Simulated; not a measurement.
# Sb2HfAg2, LDA: a self-consistent calculation at fixed positions

Program: an electronic-structure code (development build), plane waves with its own PAW datasets. The cell is a slab in vacuum. It was generated, and needn't be a real material.

## Input

Lengths are in Å, energies in eV and positions fractional. Keys for the starting density, mixing and convergence are left out.

```yaml
crystal:
  lattice:
    - [4.349823, 0.0, 0.0]
    - [2.12022, -6.111841, 0.0]
    - [0.0, 0.0, 14.450001]
  atoms:
    - { symbol: Sb, position: [0.359035, 0.267581, 0.012141] }
    - { symbol: Sb, position: [0.590287, 0.827474, 0.087895] }
    - { symbol: Hf, position: [0.872648, 0.170284, 0.192052] }
    - { symbol: Ag, position: [0.598799, 0.736566, 0.264386] }
    - { symbol: Ag, position: [0.182984, 0.614716, 0.117268] }
kpoints:
  mp_grid: { grid: [5, 3, 1], shift: [0.5, 0.0, 0.0] }
magnetization:
  spin_polarized: false
scf:
  occupations: { method: fermi_dirac, width: 0.0102 }
  lower_state_search: "off"
hamiltonian:
  pseudopotentials: { kind: paw }
  xc: lda
basis:
  ecutwfc: 420
```

## Result

- Free energy: -43058.8618 eV per cell, -8611.7724 eV per atom (its zero depends on the PAW datasets)
- Energy extrapolated to zero smearing: -43058.8617 eV per cell
- Valence electrons: 94
- k-points at the start of the run: 8
- Spin: not polarised

Electrons near each atom are the smooth valence density's integral over a sphere (radii in Å: Sb 1.40, Hf 1.40, Ag 1.40). The spheres may overlap, only waves up to 11 Å⁻¹ are summed, and the values aren't ionic charges.

| Atom | Electrons |
|---|---|
| Sb 1 | 13.02 |
| Sb 2 | 13.23 |
| Hf 3 | 23.52 |
| Ag 4 | 17.93 |
| Ag 5 | 18.23 |

Long-wave Fourier components of the smooth valence density, as its integral over the cell times exp(-iG·r), in electrons:

| h k l | d, Å | Re | Im |
|---|---|---|---|
| 0 0 1 | 14.450 | 48.1 | -63.5 |
| 0 0 2 | 7.225 | -14.0 | -44.2 |
| 0 1 0 | 6.112 | 1.41 | 6.60 |
| 0 1 1 | 5.629 | 8.76 | -6.64 |
| 0 1 -1 | 5.629 | -12.1 | -0.19 |
| 0 0 3 | 4.817 | -14.0 | -2.07 |
| 0 1 2 | 4.666 | -3.73 | -7.44 |
| 0 1 -2 | 4.666 | -8.81 | -7.55 |
| 1 0 0 | 4.110 | -8.16 | 6.94 |
| 1 1 0 | 4.086 | -0.87 | -1.46 |
| 1 0 1 | 3.953 | 11.3 | -8.74 |
| 1 0 -1 | 3.953 | -19.2 | -9.24 |
| 1 1 1 | 3.932 | -14.8 | 4.90 |
| 1 1 -1 | 3.932 | 5.62 | 20.7 |

This state isn't known to be the ground state.
